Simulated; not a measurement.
# SiCs2Sb6, a composed functional: a self-consistent calculation at fixed positions

Program: an electronic-structure code (development build), plane waves with its own PAW datasets. The cell is a known structure type with other elements put in, then strained and with its atoms displaced. It was generated, and needn't be a real material.

## Input

Lengths are in Å, energies in eV and positions fractional. Keys for the starting density, mixing and convergence are left out.

```yaml
crystal:
  lattice:
    - [0.008732, 5.295197, 5.273263]
    - [5.303686, -0.008232, 5.290227]
    - [5.300633, 5.309108, -0.005179]
  atoms:
    - { symbol: Si, position: [0.038119, 0.976302, 0.978315] }
    - { symbol: Cs, position: [0.247831, 0.244627, 0.258671] }
    - { symbol: Cs, position: [0.757501, 0.749084, 0.746882] }
    - { symbol: Sb, position: [0.79991, 0.203571, 0.208314] }
    - { symbol: Sb, position: [0.211173, 0.785651, 0.20485] }
    - { symbol: Sb, position: [0.182175, 0.805368, 0.764814] }
    - { symbol: Sb, position: [0.830322, 0.217023, 0.741263] }
    - { symbol: Sb, position: [0.210603, 0.200752, 0.789984] }
    - { symbol: Sb, position: [0.822435, 0.763293, 0.180409] }
kpoints:
  mp_grid: { grid: [2, 2, 2], shift: [0, 0, 0] }
magnetization:
  spin_polarized: false
scf:
  occupations: { method: fermi_dirac, width: 0.0365 }
hamiltonian:
  pseudopotentials: { kind: paw }
  xc: { exchange: pbe, correlation: pbe, exx: { coeff: 0.348 } }
basis:
  ecutwfc: 420
```

## Result

The hybrid ran on the mesh above. Its free energy and density were then corrected to a 3×3×3 mesh, by adding the change that a PBE run showed between the two meshes.

- Free energy: -50913.9505 eV per cell, -5657.1056 eV per atom (its zero depends on the PAW datasets)
- Valence electrons: 112
- k-points at the start of the run: 8
- Spin: not polarised

Electrons near each atom are the smooth valence density's integral over a sphere (radii in Å: Si 1.40, Cs 1.40, Sb 1.40). The spheres may overlap, only waves up to 11 Å⁻¹ are summed, and the values aren't ionic charges.

| Atom | Electrons |
|---|---|
| Si 1 | 5.64 |
| Cs 2 | 6.73 |
| Cs 3 | 6.72 |
| Sb 4 | 13.08 |
| Sb 5 | 13.34 |
| Sb 6 | 13.46 |
| Sb 7 | 13.18 |
| Sb 8 | 13.39 |
| Sb 9 | 13.22 |

Long-wave Fourier components of the smooth valence density, as its integral over the cell times exp(-iG·r), in electrons:

| h k l | d, Å | Re | Im |
|---|---|---|---|
| 0 1 0 | 6.126 | 21.8 | 0.76 |
| 0 0 1 | 6.122 | 18.5 | 2.07 |
| 1 1 1 | 6.114 | 18.2 | 1.22 |
| 1 0 0 | 6.100 | 30.9 | -2.38 |
| 1 0 1 | 5.306 | 17.4 | 2.44 |
| 0 1 1 | 5.298 | 16.9 | 8.43 |
| 1 1 0 | 5.284 | 18.1 | -3.12 |
| 0 1 -1 | 3.752 | -6.30 | 1.16 |
| 1 1 2 | 3.751 | -7.72 | -3.63 |
| 1 -1 0 | 3.747 | -2.92 | -4.76 |
| 1 2 1 | 3.745 | -6.17 | -4.78 |
| 1 0 -1 | 3.737 | -4.05 | -3.04 |
| 2 1 1 | 3.736 | -4.01 | 4.38 |
| 1 0 2 | 3.202 | -2.76 | -1.62 |

This state isn't known to be the ground state.
